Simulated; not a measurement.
# NiSc3C4, r2SCAN: a self-consistent calculation at fixed positions

Program: an electronic-structure code (development build), plane waves with its own PAW datasets. The cell is a known structure type with other elements put in, then strained and with its atoms displaced. It was generated, and needn't be a real material.

## Input

Lengths are in Å, energies in eV and positions fractional. Keys for the starting density, mixing and convergence are left out.

```yaml
crystal:
  lattice:
    - [0.000923, 4.250901, 0.092153]
    - [3.325579, 0.000709, 0.065033]
    - [1.546502, 1.998612, -5.757453]
  atoms:
    - { symbol: Ni, position: [0.997288, 0.466535, 0.014012] }
    - { symbol: Sc, position: [0.545261, 0.005468, 0.95984] }
    - { symbol: Sc, position: [0.794603, 0.810156, 0.37705] }
    - { symbol: Sc, position: [0.167333, 0.183105, 0.639687] }
    - { symbol: C, position: [0.441718, 0.620443, 0.770167] }
    - { symbol: C, position: [0.836419, 0.623784, 0.727121] }
    - { symbol: C, position: [0.538745, 0.348928, 0.273945] }
    - { symbol: C, position: [0.210106, 0.345296, 0.244224] }
kpoints:
  mp_grid: { grid: [5, 6, 3], shift: [0.5, 0.0, 0.5] }
magnetization:
  spin_polarized: false
scf:
  occupations: { method: gaussian, width: 0.2711 }
  lower_state_search: "off"
hamiltonian:
  pseudopotentials: { kind: paw }
  xc: r2scan
basis:
  ecutwfc: 500
```

## Result

- Free energy: -13276.3273 eV per cell, -1659.5409 eV per atom (its zero depends on the PAW datasets)
- Energy extrapolated to zero smearing: -13276.3003 eV per cell
- Valence electrons: 67
- k-points at the start of the run: 46
- Spin: not polarised

Electrons near each atom are the smooth valence density's integral over a sphere (radii in Å: Ni 1.38, Sc 1.40, C 1.06). The spheres may overlap, only waves up to 11 Å⁻¹ are summed, and the values aren't ionic charges.

| Atom | Electrons |
|---|---|
| Ni 1 | 18.53 |
| Sc 2 | 10.27 |
| Sc 3 | 10.08 |
| Sc 4 | 10.25 |
| C 5 | 4.09 |
| C 6 | 4.14 |
| C 7 | 4.17 |
| C 8 | 4.14 |

Long-wave Fourier components of the smooth valence density, as its integral over the cell times exp(-iG·r), in electrons:

| h k l | d, Å | Re | Im |
|---|---|---|---|
| 0 0 1 | 5.829 | 12.5 | 1.60 |
| 1 0 0 | 4.048 | 10.5 | 2.52 |
| 1 0 1 | 3.937 | 10.1 | -0.24 |
| 0 1 0 | 3.230 | -8.32 | -3.74 |
| 0 1 1 | 3.163 | -9.17 | -0.93 |
| 1 0 -1 | 2.931 | -0.94 | 1.40 |
| 0 0 2 | 2.914 | 8.71 | 1.18 |
| 1 0 2 | 2.807 | -1.50 | -4.62 |
| 1 -1 0 | 2.619 | -3.28 | 4.41 |
| 1 1 1 | 2.616 | -3.48 | -0.33 |
| 0 1 -1 | 2.576 | -10.7 | -5.25 |
| 0 1 2 | 2.478 | -12.3 | 3.12 |
| 1 1 0 | 2.440 | -24.4 | -1.49 |
| 1 -1 1 | 2.393 | -23.8 | 3.10 |

This state isn't known to be the ground state.
